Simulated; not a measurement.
# C2OH6, LDA: a self-consistent calculation at fixed positions

Program: an electronic-structure code (development build), plane waves with its own PAW datasets. The system is an isolated atom, molecule or cluster in a periodic box.

## Input

Lengths are in Å, energies in eV and positions fractional. Keys for the starting density, mixing and convergence are left out.

```yaml
crystal:
  lattice:
    - [12.581274, 0.0, 0.0]
    - [0.0, 12.061099, 0.0]
    - [0.0, 0.0, 11.612223]
  atoms:
    - { symbol: C, position: [0.447328115, 0.439658517, 0.54348934], spin: 0.3333 }
    - { symbol: O, position: [0.469832346, 0.54746194, 0.495826175], spin: 0.3333 }
    - { symbol: C, position: [0.577552629, 0.540546397, 0.449645369], spin: 0.3333 }
    - { symbol: H, position: [0.452646772, 0.38023459, 0.480210654] }
    - { symbol: H, position: [0.369548262, 0.442460814, 0.578458881] }
    - { symbol: H, position: [0.502771117, 0.424588028, 0.612037165] }
    - { symbol: H, position: [0.595070107, 0.61976541, 0.41200406] }
    - { symbol: H, position: [0.630451738, 0.528262565, 0.522103321] }
    - { symbol: H, position: [0.582982847, 0.476072528, 0.387962835] }
kpoints:
  mp_grid: { grid: [1, 1, 1], shift: [0.0, 0.0, 0.0] }
magnetization:
  spin_polarized: true
scf:
  occupations: { method: gaussian, width: 0.0783 }
hamiltonian:
  pseudopotentials: { kind: paw }
  xc: lda
basis:
  ecutwfc: 420
total_charge: 1
```

## Result

- Free energy: -1125.8018 eV per cell, -125.0891 eV per atom (its zero depends on the PAW datasets)
- Energy extrapolated to zero smearing: -1125.8018 eV per cell
- Valence electrons: 19
- k-points at the start of the run: 1
- Spin: collinear
- Total spin moment of the cell: about 1.0 μB

Electrons near each atom are the smooth valence density's integral over a sphere (radii in Å: C 1.06, O 0.95, H 0.66). The spheres may overlap, only waves up to 11 Å⁻¹ are summed, and the values aren't ionic charges. The spin moments are the program's own, from other spheres that don't overlap.

| Atom | Electrons | Spin moment, μB |
|---|---|---|
| C 1 | 4.81 | 0.01 |
| O 2 | 5.66 | 0.47 |
| C 3 | 4.71 | 0.01 |
| H 4 | 0.91 | 0.03 |
| H 5 | 0.89 | 0.00 |
| H 6 | 0.84 | 0.04 |
| H 7 | 0.87 | 0.00 |
| H 8 | 0.83 | 0.04 |
| H 9 | 0.87 | 0.03 |

Long-wave Fourier components of the smooth valence density, as its integral over the cell times exp(-iG·r), in electrons:

| h k l | d, Å | Re | Im |
|---|---|---|---|
| 1 0 0 | 12.581 | -17.0 | 0.10 |
| 0 1 0 | 12.061 | -17.2 | 0.61 |
| 0 0 1 | 11.612 | -17.5 | -0.34 |
| 1 1 0 | 8.707 | 14.1 | -0.66 |
| 1 -1 0 | 8.707 | 16.7 | 0.39 |
| 1 0 1 | 8.533 | 17.2 | 0.30 |
| 1 0 -1 | 8.533 | 14.1 | -0.21 |
| 0 1 1 | 8.365 | 17.1 | -0.36 |
| 0 1 -1 | 8.365 | 14.7 | -0.97 |
| 1 1 1 | 6.966 | -15.5 | 0.40 |
| 1 1 -1 | 6.966 | -10.6 | 0.79 |
| 1 -1 1 | 6.966 | -15.7 | -0.85 |
| 1 -1 -1 | 6.966 | -15.0 | -0.30 |
| 2 0 0 | 6.291 | 11.9 | 0.30 |

This state isn't known to be the ground state.
